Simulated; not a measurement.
# LaRbP2, PBE: a self-consistent calculation at fixed positions

Program: an electronic-structure code (development build), plane waves with its own PAW datasets. The cell is a known structure type with other elements put in, at an estimated volume. It was generated, and needn't be a real material.

## Input

Lengths are in Å, energies in eV and positions fractional. Keys for the starting density, mixing and convergence are left out.

```yaml
crystal:
  lattice:
    - [4.048792, 0.0, 0.0]
    - [-2.024396, 3.506358, 0.0]
    - [0.0, -2.337568, 7.089089]
  atoms:
    - { symbol: La, position: [0.5, 0.0, 0.5] }
    - { symbol: Rb, position: [0.0, 0.0, 0.0] }
    - { symbol: P, position: [0.22, 0.44, 0.66] }
    - { symbol: P, position: [0.78, 0.56, 0.34] }
kpoints:
  mp_grid: { grid: [5, 5, 3], shift: [0.0, 0.0, 0.0] }
magnetization:
  spin_polarized: false
scf:
  occupations: { method: fermi_dirac }
  lower_state_search: "off"
hamiltonian:
  pseudopotentials: { kind: paw }
  xc: pbe
basis:
  ecutwfc: 420
```

## Result

- Free energy: -11028.7524 eV per cell, -2757.1881 eV per atom (its zero depends on the PAW datasets)
- Energy extrapolated to zero smearing: -11028.6771 eV per cell
- Valence electrons: 30
- k-points at the start of the run: 24
- Spin: not polarised

Electrons near each atom are the smooth valence density's integral over a sphere (radii in Å: La 1.40, Rb 1.40, P 1.39). The spheres may overlap, only waves up to 11 Å⁻¹ are summed, and the values aren't ionic charges.

| Atom | Electrons |
|---|---|
| La 1 | 8.75 |
| Rb 2 | 7.50 |
| P 3 | 4.66 |
| P 4 | 4.66 |

Long-wave Fourier components of the smooth valence density, as its integral over the cell times exp(-iG·r), in electrons:

| h k l | d, Å | Re | Im |
|---|---|---|---|
| 0 0 1 | 7.089 | -6.05 | 0.00 |
| 0 0 2 | 3.545 | 8.09 | 0.00 |
| 1 0 0 | 3.460 | 0.82 | 0.00 |
| 1 -1 0 | 3.460 | 0.82 | 0.00 |
| 0 1 -1 | 3.460 | 0.82 | 0.00 |
| 0 1 0 | 3.330 | 5.36 | 0.00 |
| 1 0 -1 | 3.330 | 5.36 | 0.00 |
| 1 -1 1 | 3.330 | 5.36 | 0.00 |
| 0 1 -2 | 2.927 | 10.4 | 0.00 |
| 1 0 1 | 2.927 | 10.4 | 0.00 |
| 1 -1 -1 | 2.927 | 10.4 | 0.00 |
| 0 1 1 | 2.706 | 2.48 | 0.00 |
| 1 0 -2 | 2.706 | 2.48 | 0.00 |
| 1 -1 2 | 2.706 | 2.48 | 0.00 |

This state isn't known to be the ground state.
